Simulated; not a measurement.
# S2H6O4F2, r2SCAN: a self-consistent calculation at fixed positions

Program: an electronic-structure code (development build), plane waves with its own PAW datasets. The cell is a known structure type with other elements put in, at an estimated volume. It was generated, and needn't be a real material.

## Input

Lengths are in Å, energies in eV and positions fractional. Keys for the starting density, mixing and convergence are left out.

```yaml
crystal:
  lattice:
    - [4.306288, 0.0, 4.201908]
    - [3.434062, -6.627307, 0.0]
    - [2.561836, 0.0, -4.201908]
  atoms:
    - { symbol: S, position: [0.7599, 0.28724, 0.65634] }
    - { symbol: S, position: [0.04714, 0.71276, 0.44358] }
    - { symbol: H, position: [0.5773, 0.3688, 0.3175] }
    - { symbol: H, position: [0.9461, 0.6312, 0.1863] }
    - { symbol: H, position: [0.45735, 0.2651, 0.27105] }
    - { symbol: H, position: [0.72245, 0.7349, 0.03615] }
    - { symbol: H, position: [0.3395, 0.1888, 0.206] }
    - { symbol: H, position: [0.5283, 0.8112, 0.8948] }
    - { symbol: O, position: [0.7058, 0.1506, 0.846] }
    - { symbol: O, position: [0.8564, 0.8494, 0.4966] }
    - { symbol: O, position: [0.7869, 0.4518, 0.7145] }
    - { symbol: O, position: [0.2387, 0.5482, 0.6663] }
    - { symbol: F, position: [0.00358, 0.16764, 0.62108] }
    - { symbol: F, position: [0.17122, 0.83236, 0.28872] }
kpoints:
  mp_grid: { grid: [4, 3, 4], shift: [0.5, 0.0, 0.0] }
magnetization:
  spin_polarized: false
scf:
  occupations: { method: fermi_dirac, width: 0.0152 }
  lower_state_search: "off"
hamiltonian:
  pseudopotentials: { kind: paw }
  xc: r2scan
basis:
  ecutwfc: 500
```

## Result

- Free energy: -5792.1418 eV per cell, -413.7244 eV per atom (its zero depends on the PAW datasets)
- Energy extrapolated to zero smearing: -5792.1418 eV per cell
- Valence electrons: 56
- k-points at the start of the run: 24
- Spin: not polarised

Electrons near each atom are the smooth valence density's integral over a sphere (radii in Å: S 1.32, H 0.66, O 0.95, F 0.96). The spheres may overlap, only waves up to 11 Å⁻¹ are summed, and the values aren't ionic charges.

| Atom | Electrons |
|---|---|
| S 1 | 9.87 |
| S 2 | 9.87 |
| H 3 | 0.62 |
| H 4 | 0.62 |
| H 5 | 0.60 |
| H 6 | 0.60 |
| H 7 | 0.55 |
| H 8 | 0.55 |
| O 9 | 6.02 |
| O 10 | 6.02 |
| O 11 | 6.05 |
| O 12 | 6.05 |
| F 13 | 6.88 |
| F 14 | 6.88 |

Long-wave Fourier components of the smooth valence density, as its integral over the cell times exp(-iG·r), in electrons:

| h k l | d, Å | Re | Im |
|---|---|---|---|
| 0 1 0 | 6.627 | -0.51 | 0.00 |
| 1 0 0 | 5.363 | 15.0 | 7.49 |
| 1 1 0 | 5.363 | 15.0 | 7.49 |
| 0 0 1 | 4.510 | -16.2 | 11.5 |
| 0 1 1 | 4.510 | 16.2 | -11.5 |
| 1 1 -1 | 3.549 | -8.62 | -6.09 |
| 1 -1 -1 | 3.549 | 8.62 | 6.09 |
| 1 2 0 | 3.529 | -7.16 | -2.85 |
| 1 -1 0 | 3.529 | -7.16 | -2.85 |
| 0 2 0 | 3.314 | -8.18 | 0.00 |
| 0 1 -1 | 3.250 | -12.4 | 2.97 |
| 0 2 1 | 3.250 | 12.4 | 2.97 |
| 1 0 1 | 2.998 | -21.3 | 2.62 |
| 1 2 1 | 2.998 | 21.3 | -2.62 |

This state isn't known to be the ground state.
